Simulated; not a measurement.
# Sb4Cd3HgAg4, PBE: a self-consistent calculation at fixed positions

Program: an electronic-structure code (development build), plane waves with its own PAW datasets. The cell is a crystal's, with a point defect. It was generated, and needn't be a real material.

## Input

Lengths are in Å, energies in eV and positions fractional. Keys for the starting density, mixing and convergence are left out.

```yaml
crystal:
  lattice:
    - [-3.20142, 0.121302, 3.056234]
    - [3.219335, -6.211176, 2.831544]
    - [3.083727, 6.318173, 3.181146]
  atoms:
    - { symbol: Sb, position: [0.000534, 0.987531, 0.995069] }
    - { symbol: Sb, position: [0.033516, 0.5126, 0.50122] }
    - { symbol: Sb, position: [0.522961, 0.99926, 0.500421] }
    - { symbol: Sb, position: [0.514857, 0.510507, 0.021652] }
    - { symbol: Cd, position: [0.011607, 0.247548, 0.765357] }
    - { symbol: Cd, position: [0.994178, 0.739125, 0.240028] }
    - { symbol: Cd, position: [0.487659, 0.216417, 0.236805] }
    - { symbol: Hg, position: [0.49479, 0.772674, 0.752805] }
    - { symbol: Ag, position: [0.018852, 0.126789, 0.377178] }
    - { symbol: Ag, position: [0.996507, 0.600018, 0.87023] }
    - { symbol: Ag, position: [0.49324, 0.143239, 0.881514] }
    - { symbol: Ag, position: [0.525886, 0.620897, 0.380446] }
kpoints:
  mp_grid: { grid: [4, 3, 3], shift: [0.0, 0.5, 0.5] }
magnetization:
  spin_polarized: false
scf:
  occupations: { method: fermi_dirac }
  lower_state_search: "off"
hamiltonian:
  pseudopotentials: { kind: paw }
  xc: pbe
basis:
  ecutwfc: 420
```

## Result

- Free energy: -94872.0584 eV per cell, -7906.0049 eV per atom (its zero depends on the PAW datasets)
- Energy extrapolated to zero smearing: -94871.9907 eV per cell
- Valence electrons: 216
- k-points at the start of the run: 19
- Spin: not polarised

Electrons near each atom are the smooth valence density's integral over a sphere (radii in Å: Sb 1.40, Cd 1.40, Hg 1.40, Ag 1.40). The spheres may overlap, only waves up to 11 Å⁻¹ are summed, and the values aren't ionic charges.

| Atom | Electrons |
|---|---|
| Sb 1 | 13.26 |
| Sb 2 | 13.28 |
| Sb 3 | 13.27 |
| Sb 4 | 13.35 |
| Cd 5 | 18.98 |
| Cd 6 | 18.95 |
| Cd 7 | 18.96 |
| Hg 8 | 18.78 |
| Ag 9 | 18.45 |
| Ag 10 | 18.48 |
| Ag 11 | 18.54 |
| Ag 12 | 18.53 |

Long-wave Fourier components of the smooth valence density, as its integral over the cell times exp(-iG·r), in electrons:

| h k l | d, Å | Re | Im |
|---|---|---|---|
| 0 0 1 | 7.232 | 4.17 | -1.00 |
| 0 1 0 | 7.056 | 1.74 | -0.88 |
| 0 1 -1 | 6.256 | -2.90 | -3.37 |
| 1 0 0 | 4.416 | 0.53 | -1.73 |
| 0 1 1 | 4.350 | 1.41 | -3.91 |
| 1 -1 0 | 3.867 | -0.33 | -2.28 |
| 0 1 -2 | 3.800 | -8.29 | 1.27 |
| 1 0 -1 | 3.782 | -1.11 | -2.05 |
| 1 0 1 | 3.756 | 2.27 | 3.47 |
| 0 2 -1 | 3.723 | 8.86 | 2.73 |
| 1 -1 1 | 3.706 | -23.2 | -61.2 |
| 1 1 0 | 3.631 | -11.7 | -0.16 |
| 0 0 2 | 3.616 | -16.6 | 53.3 |
| 0 2 0 | 3.528 | -15.2 | -60.7 |

This state isn't known to be the ground state.
